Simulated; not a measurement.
# Cs4S2, r2SCAN: a self-consistent calculation at fixed positions

Program: an electronic-structure code (development build), plane waves with its own PAW datasets. The cell matches entry 1537309 of the Crystallography Open Database, at 1.023 times its volume per atom.

## Input

Lengths are in Å, energies in eV and positions fractional. Keys for the starting density, mixing and convergence are left out.

```yaml
crystal:
  lattice:
    - [3.229694, 5.593992, 0.0]
    - [-3.229694, 5.593992, 0.0]
    - [0.0, 0.0, 8.908112]
  atoms:
    - { symbol: Cs, position: [0.0, 0.0, 0.0] }
    - { symbol: Cs, position: [0.0, 0.0, 0.5] }
    - { symbol: S, position: [0.3333, 0.3334, 0.25] }
    - { symbol: S, position: [0.6666, 0.6667, 0.75] }
    - { symbol: Cs, position: [0.6667, 0.6666, 0.25] }
    - { symbol: Cs, position: [0.3334, 0.3333, 0.75] }
kpoints:
  mp_grid: { grid: [3, 3, 2], shift: [0.0, 0.0, 0.0] }
magnetization:
  spin_polarized: false
scf:
  occupations: { method: fermi_dirac }
  lower_state_search: "off"
hamiltonian:
  pseudopotentials: { kind: paw }
  xc: r2scan
basis:
  ecutwfc: 500
```

## Result

- Free energy: -24561.3004 eV per cell, -4093.5501 eV per atom (its zero depends on the PAW datasets)
- Energy extrapolated to zero smearing: -24561.3003 eV per cell
- Valence electrons: 48
- k-points at the start of the run: 8
- Spin: not polarised

Electrons near each atom are the smooth valence density's integral over a sphere (radii in Å: Cs 1.40, S 1.32). The spheres may overlap, only waves up to 11 Å⁻¹ are summed, and the values aren't ionic charges.

| Atom | Electrons |
|---|---|
| Cs 1 | 6.66 |
| Cs 2 | 6.66 |
| S 3 | 5.10 |
| S 4 | 5.10 |
| Cs 5 | 6.67 |
| Cs 6 | 6.67 |

Long-wave Fourier components of the smooth valence density, as the integral over the cell of the density times exp(-iG·r), in electrons:

| h k l | d, Å | Re | Im |
|---|---|---|---|
| 0 1 0 | 5.594 | 0.85 | 0.00 |
| 1 0 0 | 5.594 | 0.85 | 0.00 |
| 1 1 0 | 5.594 | 0.86 | 0.00 |
| 0 1 1 | 4.737 | 1.38 | 0.01 |
| 0 1 -1 | 4.737 | -1.38 | -0.01 |
| 1 0 1 | 4.737 | 1.38 | -0.01 |
| 1 0 -1 | 4.737 | -1.38 | 0.01 |
| 1 1 1 | 4.737 | -1.38 | 0.00 |
| 1 1 -1 | 4.737 | 1.38 | 0.00 |
| 0 0 2 | 4.454 | -8.95 | 0.00 |
| 0 1 2 | 3.484 | 15.0 | 0.00 |
| 0 1 -2 | 3.484 | 15.0 | 0.00 |
| 1 0 2 | 3.484 | 15.0 | 0.00 |
| 1 0 -2 | 3.484 | 15.0 | 0.00 |

This state isn't known to be the ground state.
